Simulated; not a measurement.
# S2TlRu2, PBE: a self-consistent calculation at fixed positions

Program: an electronic-structure code (development build), plane waves with its own PAW datasets. The cell is a known structure type with other elements put in, at an estimated volume. It was generated, and needn't be a real material.

## Input

Lengths are in Å, energies in eV and positions fractional. Keys for the starting density, mixing and convergence are left out.

```yaml
crystal:
  lattice:
    - [0.0, 3.786355, 0.0]
    - [3.786355, 0.0, 0.0]
    - [1.893178, 1.893178, -6.556538]
  atoms:
    - { symbol: S, position: [0.3474, 0.3474, 0.3052] }
    - { symbol: S, position: [0.6526, 0.6526, 0.6948] }
    - { symbol: Tl, position: [0.0, 0.0, 0.0] }
    - { symbol: Ru, position: [0.75, 0.25, 0.5] }
    - { symbol: Ru, position: [0.25, 0.75, 0.5] }
kpoints:
  mp_grid: { grid: [5, 5, 3], shift: [0.5, 0.5, 0.0] }
magnetization:
  spin_polarized: false
scf:
  occupations: { method: fermi_dirac }
  lower_state_search: "off"
hamiltonian:
  pseudopotentials: { kind: paw }
  xc: pbe
basis:
  ecutwfc: 420
```

## Result

- Free energy: -25006.9356 eV per cell, -5001.3871 eV per atom (its zero depends on the PAW datasets)
- Energy extrapolated to zero smearing: -25006.9168 eV per cell
- Valence electrons: 57
- k-points at the start of the run: 24
- Spin: not polarised

Electrons near each atom are the smooth valence density's integral over a sphere (radii in Å: S 1.32, Tl 1.40, Ru 1.40). The spheres may overlap, only waves up to 11 Å⁻¹ are summed, and the values aren't ionic charges.

| Atom | Electrons |
|---|---|
| S 1 | 5.83 |
| S 2 | 5.83 |
| Tl 3 | 11.15 |
| Ru 4 | 15.73 |
| Ru 5 | 15.73 |

Long-wave Fourier components of the smooth valence density, as its integral over the cell times exp(-iG·r), in electrons:

| h k l | d, Å | Re | Im |
|---|---|---|---|
| 0 0 1 | 6.556 | -20.8 | 0.00 |
| 0 1 0 | 3.638 | 4.33 | 0.00 |
| 0 1 1 | 3.638 | 4.33 | 0.00 |
| 1 0 0 | 3.638 | 4.33 | 0.00 |
| 1 0 1 | 3.638 | 4.33 | 0.00 |
| 0 0 2 | 3.278 | 23.8 | 0.00 |
| 0 1 2 | 2.862 | 11.1 | 0.00 |
| 0 1 -1 | 2.862 | 11.1 | 0.00 |
| 1 0 2 | 2.862 | 11.1 | 0.00 |
| 1 0 -1 | 2.862 | 11.1 | 0.00 |
| 1 1 1 | 2.677 | -7.08 | 0.00 |
| 1 -1 0 | 2.677 | -7.08 | 0.00 |
| 1 1 0 | 2.479 | 20.2 | 0.00 |
| 1 1 2 | 2.479 | 20.2 | 0.00 |

This state isn't known to be the ground state.
